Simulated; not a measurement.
# Sr2Cl4O8, a composed functional: a self-consistent calculation at fixed positions

Program: an electronic-structure code (development build), plane waves with its own PAW datasets. The cell matches entry 2207380 of the Crystallography Open Database, at 0.983 times its volume per atom.

## Input

Lengths are in Å, energies in eV and positions fractional. Keys for the starting density, mixing and convergence are left out.

```yaml
crystal:
  lattice:
    - [5.945928, 0.0, 0.0]
    - [2.972964, -6.339728, 0.0]
    - [0.0, 0.0, -5.944735]
  atoms:
    - { symbol: Sr, position: [0.25, 0.5, 0.75] }
    - { symbol: Sr, position: [0.75, 0.5, 0.25] }
    - { symbol: Cl, position: [0.5746, 0.8508, 0.75] }
    - { symbol: Cl, position: [0.9254, 0.1492, 0.75] }
    - { symbol: Cl, position: [0.4254, 0.1492, 0.25] }
    - { symbol: Cl, position: [0.0746, 0.8508, 0.25] }
    - { symbol: O, position: [0.489, 0.7106, 0.8995] }
    - { symbol: O, position: [0.011, 0.2894, 0.8995] }
    - { symbol: O, position: [0.6996, 0.2894, 0.6005] }
    - { symbol: O, position: [0.8004, 0.7106, 0.6005] }
    - { symbol: O, position: [0.511, 0.2894, 0.1005] }
    - { symbol: O, position: [0.989, 0.7106, 0.1005] }
    - { symbol: O, position: [0.3004, 0.7106, 0.3995] }
    - { symbol: O, position: [0.1996, 0.2894, 0.3995] }
kpoints:
  mp_grid: { grid: [4, 3, 3], shift: [0.5, 0.0, 0.0] }
magnetization:
  spin_polarized: false
scf:
  occupations: { method: fermi_dirac }
  lower_state_search: "off"
hamiltonian:
  pseudopotentials: { kind: paw }
  xc: { exchange: pbe, correlation: pbe }
total_charge: -1
basis:
  ecutwfc: 420
```

## Result

- Free energy: -15929.1552 eV per cell, -1137.7968 eV per atom (its zero depends on the PAW datasets)
- Energy extrapolated to zero smearing: -15929.0685 eV per cell
- Valence electrons: 97
- k-points at the start of the run: 12
- Spin: not polarised

Electrons near each atom are the smooth valence density's integral over a sphere (radii in Å: Sr 1.40, Cl 1.28, O 0.95). The spheres may overlap, only waves up to 11 Å⁻¹ are summed, and the values aren't ionic charges.

| Atom | Electrons |
|---|---|
| Sr 1 | 8.06 |
| Sr 2 | 8.06 |
| Cl 3 | 7.51 |
| Cl 4 | 7.51 |
| Cl 5 | 7.51 |
| Cl 6 | 7.51 |
| O 7 | 5.82 |
| O 8 | 5.82 |
| O 9 | 5.82 |
| O 10 | 5.82 |
| O 11 | 5.82 |
| O 12 | 5.82 |
| O 13 | 5.82 |
| O 14 | 5.82 |

Long-wave Fourier components of the smooth valence density, as its integral over the cell times exp(-iG·r), in electrons:

| h k l | d, Å | Re | Im |
|---|---|---|---|
| 0 1 0 | 6.340 | -13.2 | 0.00 |
| 1 0 1 | 3.990 | -6.34 | 0.00 |
| 1 0 -1 | 3.990 | 6.34 | 0.00 |
| 1 1 1 | 3.990 | 6.34 | 0.00 |
| 1 1 -1 | 3.990 | -6.34 | 0.00 |
| 0 2 0 | 3.170 | -26.2 | 0.00 |
| 1 2 1 | 2.981 | 26.7 | 0.00 |
| 1 2 -1 | 2.981 | -26.7 | 0.00 |
| 1 -1 1 | 2.981 | -26.7 | 0.00 |
| 1 -1 -1 | 2.981 | 26.7 | 0.00 |
| 2 1 0 | 2.973 | 8.60 | 0.00 |
| 0 0 2 | 2.972 | -11.2 | 0.00 |
| 2 0 0 | 2.692 | 1.50 | 0.00 |
| 2 2 0 | 2.692 | 1.50 | 0.00 |

This state isn't known to be the ground state.
